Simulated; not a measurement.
# Sn2La6, PBE: a self-consistent calculation at fixed positions

Program: an electronic-structure code (development build), plane waves with its own PAW datasets. The cell is a known structure type with other elements put in, at an estimated volume. It was generated, and needn't be a real material.

## Input

Lengths are in Å, energies in eV and positions fractional. Keys for the starting density, mixing and convergence are left out.

```yaml
crystal:
  lattice:
    - [6.719862, 0.0, 0.0]
    - [0.0, 6.719862, 0.0]
    - [0.0, 0.0, 6.719862]
  atoms:
    - { symbol: Sn, position: [0.0, 0.0, 0.0] }
    - { symbol: Sn, position: [0.5, 0.5, 0.5] }
    - { symbol: La, position: [0.25, 0.0, 0.5] }
    - { symbol: La, position: [0.5, 0.75, 0.0] }
    - { symbol: La, position: [0.75, 0.0, 0.5] }
    - { symbol: La, position: [0.5, 0.25, 0.0] }
    - { symbol: La, position: [0.0, 0.5, 0.75] }
    - { symbol: La, position: [0.0, 0.5, 0.25] }
kpoints:
  mp_grid: { grid: [3, 3, 3], shift: [0.0, 0.0, 0.0] }
magnetization:
  spin_polarized: false
scf:
  occupations: { method: fermi_dirac }
  lower_state_search: "off"
hamiltonian:
  pseudopotentials: { kind: paw }
  xc: pbe
basis:
  ecutwfc: 420
```

## Result

- Free energy: -49551.7052 eV per cell, -6193.9632 eV per atom (its zero depends on the PAW datasets)
- Energy extrapolated to zero smearing: -49551.5027 eV per cell
- Valence electrons: 94
- k-points at the start of the run: 4
- Spin: not polarised

Electrons near each atom are the smooth valence density's integral over a sphere (radii in Å: Sn 1.40, La 1.40). The spheres may overlap, only waves up to 11 Å⁻¹ are summed, and the values aren't ionic charges.

| Atom | Electrons |
|---|---|
| Sn 1 | 12.15 |
| Sn 2 | 12.15 |
| La 3 | 8.21 |
| La 4 | 8.21 |
| La 5 | 8.21 |
| La 6 | 8.21 |
| La 7 | 8.21 |
| La 8 | 8.21 |

Long-wave Fourier components of the smooth valence density, as the integral over the cell of the density times exp(-iG·r), in electrons:

| h k l | d, Å | Re | Im |
|---|---|---|---|
| 0 1 1 | 4.752 | 8.04 | 0.00 |
| 0 1 -1 | 4.752 | 8.04 | 0.00 |
| 1 0 1 | 4.752 | 8.04 | 0.00 |
| 1 0 -1 | 4.752 | 8.04 | 0.00 |
| 1 1 0 | 4.752 | 8.04 | 0.00 |
| 1 -1 0 | 4.752 | 8.04 | 0.00 |
| 0 0 2 | 3.360 | 27.8 | 0.00 |
| 0 2 0 | 3.360 | 27.8 | 0.00 |
| 2 0 0 | 3.360 | 27.8 | 0.00 |
| 0 1 2 | 3.005 | 15.7 | 0.00 |
| 0 1 -2 | 3.005 | 15.7 | 0.00 |
| 0 2 1 | 3.005 | -15.7 | 0.00 |
| 0 2 -1 | 3.005 | -15.7 | 0.00 |
| 1 0 2 | 3.005 | -15.7 | 0.00 |

This state isn't known to be the ground state.
